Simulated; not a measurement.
# V2Se4Dy2, PBE +U: a self-consistent calculation at fixed positions

Program: an electronic-structure code (development build), plane waves with its own PAW datasets. The cell is a known structure type with other elements put in, at an estimated volume. It was generated, and needn't be a real material.

## Input

Lengths are in Å, energies in eV and positions fractional. Keys for the starting density, mixing and convergence are left out.

```yaml
crystal:
  lattice:
    - [1.79568381, 1.03674208, 7.52048204]
    - [-1.79568381, 3.11021514, 0.0]
    - [1.79568381, 5.1836882, -7.52048204]
  atoms:
    - { symbol: V, position: [0.0, 0.0, 0.0] }
    - { symbol: V, position: [0.5, 0.0, 0.5] }
    - { symbol: Se, position: [0.22, 0.61, 0.39] }
    - { symbol: Se, position: [0.72, 0.61, 0.89] }
    - { symbol: Dy, position: [0.16, 0.83, 0.67] }
    - { symbol: Dy, position: [0.66, 0.83, 0.17] }
    - { symbol: Se, position: [0.3, 0.4, 0.1] }
    - { symbol: Se, position: [0.8, 0.4, 0.6] }
kpoints:
  mp_grid: { grid: [4, 6, 3], shift: [0.0, 0.0, 0.0] }
magnetization:
  spin_polarized: true
scf:
  occupations: { method: fermi_dirac }
hamiltonian:
  pseudopotentials: { kind: paw }
  xc: pbe
  hubbard:
    projectors: all-electron-ortho-atomic
    sites: [{ species: V, l: d, u_eff: 4.0 }]
basis:
  ecutwfc: 420
```

## Result

- Free energy: -48914.2285 eV per cell, -6114.2786 eV per atom (its zero depends on the PAW datasets)
- Energy extrapolated to zero smearing: -48914.0720 eV per cell
- Valence electrons: 130
- k-points at the start of the run: 38 (the crystal's symmetry wasn't imposed)
- Spin: collinear
- Total spin moment of the cell: about 0.0 μB

Electrons near each atom are the smooth valence density's integral over a sphere (radii in Å: V 1.40, Se 1.40, Dy 1.40). The spheres may overlap, only waves up to 11 Å⁻¹ are summed, and the values aren't ionic charges. The spin moments are the program's own, from other spheres that don't overlap.

| Atom | Electrons | Spin moment, μB |
|---|---|---|
| V 1 | 12.35 | -2.33 |
| V 2 | 12.35 | 2.33 |
| Se 3 | 15.31 | -0.01 |
| Se 4 | 15.31 | 0.01 |
| Dy 5 | 17.79 | -4.60 |
| Dy 6 | 17.79 | 4.60 |
| Se 7 | 15.27 | 0.01 |
| Se 8 | 15.27 | -0.01 |

Long-wave Fourier components of the smooth valence density, as its integral over the cell times exp(-iG·r), in electrons:

| h k l | d, Å | Re | Im |
|---|---|---|---|
| 1 0 -1 | 7.521 | 11.3 | -4.50 |
| 2 0 -2 | 3.760 | 14.3 | 10.2 |
| 0 1 0 | 3.081 | -5.70 | 23.6 |
| 1 0 1 | 3.081 | -5.68 | 23.7 |
| 0 1 2 | 3.081 | -5.70 | -23.6 |
| 1 1 1 | 2.998 | 14.2 | 20.6 |
| 0 0 2 | 2.998 | 14.2 | -20.6 |
| 1 -1 -1 | 2.998 | 14.2 | 20.6 |
| 2 0 0 | 2.724 | -29.8 | -16.8 |
| 1 1 -1 | 2.724 | -29.8 | -16.7 |
| 1 -1 -3 | 2.724 | -29.8 | -16.7 |
| 2 1 0 | 2.561 | 65.8 | -24.1 |
| 1 0 -3 | 2.561 | 65.8 | -24.1 |
| 2 -1 -2 | 2.561 | 65.8 | -24.1 |

This state isn't known to be the ground state. An open f shell has many self-consistent states, and a run often ends in a higher one.
